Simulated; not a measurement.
# NiSnF6, PBE with spin-orbit coupling: a self-consistent calculation at fixed positions

Program: an electronic-structure code (development build), plane waves with its own PAW datasets. The cell matches entry 1537436 of the Crystallography Open Database, at 1.023 times its volume per atom.

## Input

Lengths are in Å, energies in eV and positions fractional. Keys for the starting density, mixing and convergence are left out.

```yaml
crystal:
  lattice:
    - [2.595482, 4.495504, 0.0]
    - [-2.595482, 4.495504, 0.0]
    - [-2.595482, 1.498498, 4.622367]
  atoms:
    - { symbol: Ni, position: [0.5, 0.0, 0.5], spin: 2, spin_axis: [-0.75229, -0.53751, -0.38098] }
    - { symbol: Sn, position: [0.0, 0.0, 0.0] }
    - { symbol: F, position: [0.421, 0.56, 0.249] }
    - { symbol: F, position: [0.019, 0.172, 0.249] }
    - { symbol: F, position: [0.809, 0.77, 0.249] }
    - { symbol: F, position: [0.579, 0.44, 0.751] }
    - { symbol: F, position: [0.981, 0.828, 0.751] }
    - { symbol: F, position: [0.191, 0.23, 0.751] }
kpoints:
  mp_grid: { grid: [4, 5, 4], shift: [0.0, 0.0, 0.0] }
magnetization:
  noncollinear: true
  spin_orbit: true
scf:
  occupations: { method: fermi_dirac }
hamiltonian:
  pseudopotentials: { kind: paw_fr }
  xc: pbe
basis:
  ecutwfc: 420
```

## Result

- Free energy: -16715.1570 eV per cell, -2089.3946 eV per atom (its zero depends on the PAW datasets)
- Energy extrapolated to zero smearing: -16715.1558 eV per cell
- Valence electrons: 74
- k-points at the start of the run: 42
- Spin: spinor wavefunctions
- Total spin moment of the cell: about (-1.5, -1.1, -0.8) μB

Electrons near each atom are the smooth valence density's integral over a sphere (radii in Å: Ni 1.38, Sn 1.40, F 0.96). The spheres may overlap, only waves up to 11 Å⁻¹ are summed, and the values aren't ionic charges. The spin moments are the program's own, under a smooth weight round each atom that overlaps its neighbours', so an atom can show some of a neighbour's spin and they needn't add up to the total.

| Atom | Electrons | Spin moment (x, y, z), μB |
|---|---|---|
| Ni 1 | 16.46 | -1.25, -0.89, -0.63 |
| Sn 2 | 12.90 | -0.01, -0.01, 0.00 |
| F 3 | 6.69 | -0.04, -0.03, -0.02 |
| F 4 | 6.69 | -0.04, -0.03, -0.02 |
| F 5 | 6.69 | -0.04, -0.03, -0.02 |
| F 6 | 6.69 | -0.04, -0.03, -0.02 |
| F 7 | 6.69 | -0.04, -0.03, -0.02 |
| F 8 | 6.69 | -0.04, -0.03, -0.02 |

Long-wave Fourier components of the smooth valence density, as its integral over the cell times exp(-iG·r), in electrons:

| h k l | d, Å | Re | Im |
|---|---|---|---|
| 0 0 1 | 4.622 | -4.71 | 0.00 |
| 0 1 1 | 4.276 | 0.93 | 0.00 |
| 1 0 0 | 4.276 | 0.93 | 0.00 |
| 1 1 0 | 4.276 | 0.93 | 0.00 |
| 0 1 0 | 3.772 | 19.8 | 0.00 |
| 1 0 -1 | 3.772 | 19.8 | 0.00 |
| 1 1 1 | 3.772 | 19.8 | 0.00 |
| 1 1 -1 | 2.745 | 23.8 | 0.00 |
| 0 1 2 | 2.745 | 23.8 | 0.00 |
| 1 0 1 | 2.745 | 23.8 | 0.00 |
| 1 -1 -1 | 2.595 | 6.25 | 0.00 |
| 1 2 1 | 2.595 | 6.25 | 0.00 |
| 2 1 0 | 2.595 | 6.25 | 0.00 |
| 1 0 -2 | 2.360 | -9.85 | 0.00 |

This state isn't known to be the ground state.
